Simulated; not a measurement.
# K2Sn2Sb2, r2SCAN: a self-consistent calculation at fixed positions

Program: an electronic-structure code (development build), plane waves with its own PAW datasets. The cell is disordered. It was generated, and needn't be a real material.

## Input

Lengths are in Å, energies in eV and positions fractional. Keys for the starting density, mixing and convergence are left out.

```yaml
crystal:
  lattice:
    - [5.094537, -0.029519, -0.810456]
    - [-0.543169, 6.838141, -1.430821]
    - [2.239829, -0.750398, 6.100653]
  atoms:
    - { symbol: K, position: [0.747887, 0.917515, 0.769169] }
    - { symbol: K, position: [0.764039, 0.305383, 0.459988] }
    - { symbol: Sn, position: [0.219841, 0.578944, 0.74769] }
    - { symbol: Sn, position: [0.178246, 0.915516, 0.169382] }
    - { symbol: Sb, position: [0.64217, 0.712394, 0.23505] }
    - { symbol: Sb, position: [0.209911, 0.265095, 0.979993] }
kpoints:
  mp_grid: { grid: [4, 3, 3], shift: [0.0, 0.0, 0.0] }
magnetization:
  spin_polarized: false
scf:
  occupations: { method: fermi_dirac }
  lower_state_search: "off"
hamiltonian:
  pseudopotentials: { kind: paw }
  xc: r2scan
basis:
  ecutwfc: 500
```

## Result

- Free energy: -28160.3653 eV per cell, -4693.3942 eV per atom (its zero depends on the PAW datasets)
- Energy extrapolated to zero smearing: -28160.2907 eV per cell
- Valence electrons: 76
- k-points at the start of the run: 19
- Spin: not polarised

Electrons near each atom are the smooth valence density's integral over a sphere (radii in Å: K 1.40, Sn 1.40, Sb 1.40). The spheres may overlap, only waves up to 11 Å⁻¹ are summed, and the values aren't ionic charges.

| Atom | Electrons |
|---|---|
| K 1 | 7.87 |
| K 2 | 7.85 |
| Sn 3 | 12.13 |
| Sn 4 | 12.17 |
| Sb 5 | 12.95 |
| Sb 6 | 13.01 |

Long-wave Fourier components of the smooth valence density, as the integral over the cell of the density times exp(-iG·r), in electrons:

| h k l | d, Å | Re | Im |
|---|---|---|---|
| 0 1 0 | 6.617 | -0.53 | 8.25 |
| 0 0 1 | 6.070 | 13.4 | -4.18 |
| 0 1 -1 | 5.442 | -1.38 | 7.69 |
| 1 0 0 | 5.062 | 2.95 | -9.57 |
| 1 0 1 | 4.302 | 11.1 | -14.7 |
| 1 1 0 | 4.048 | -3.63 | -3.70 |
| 1 -1 1 | 4.032 | -1.13 | -8.41 |
| 1 -1 0 | 3.993 | 9.91 | 9.88 |
| 0 1 1 | 3.886 | 12.5 | -9.26 |
| 1 0 -1 | 3.574 | -3.27 | -22.2 |
| 1 1 -1 | 3.449 | 14.2 | 1.21 |
| 0 2 -1 | 3.409 | -9.80 | -9.90 |
| 0 2 0 | 3.308 | -10.2 | 6.05 |
| 1 1 1 | 3.292 | -36.6 | -5.04 |

This state isn't known to be the ground state.
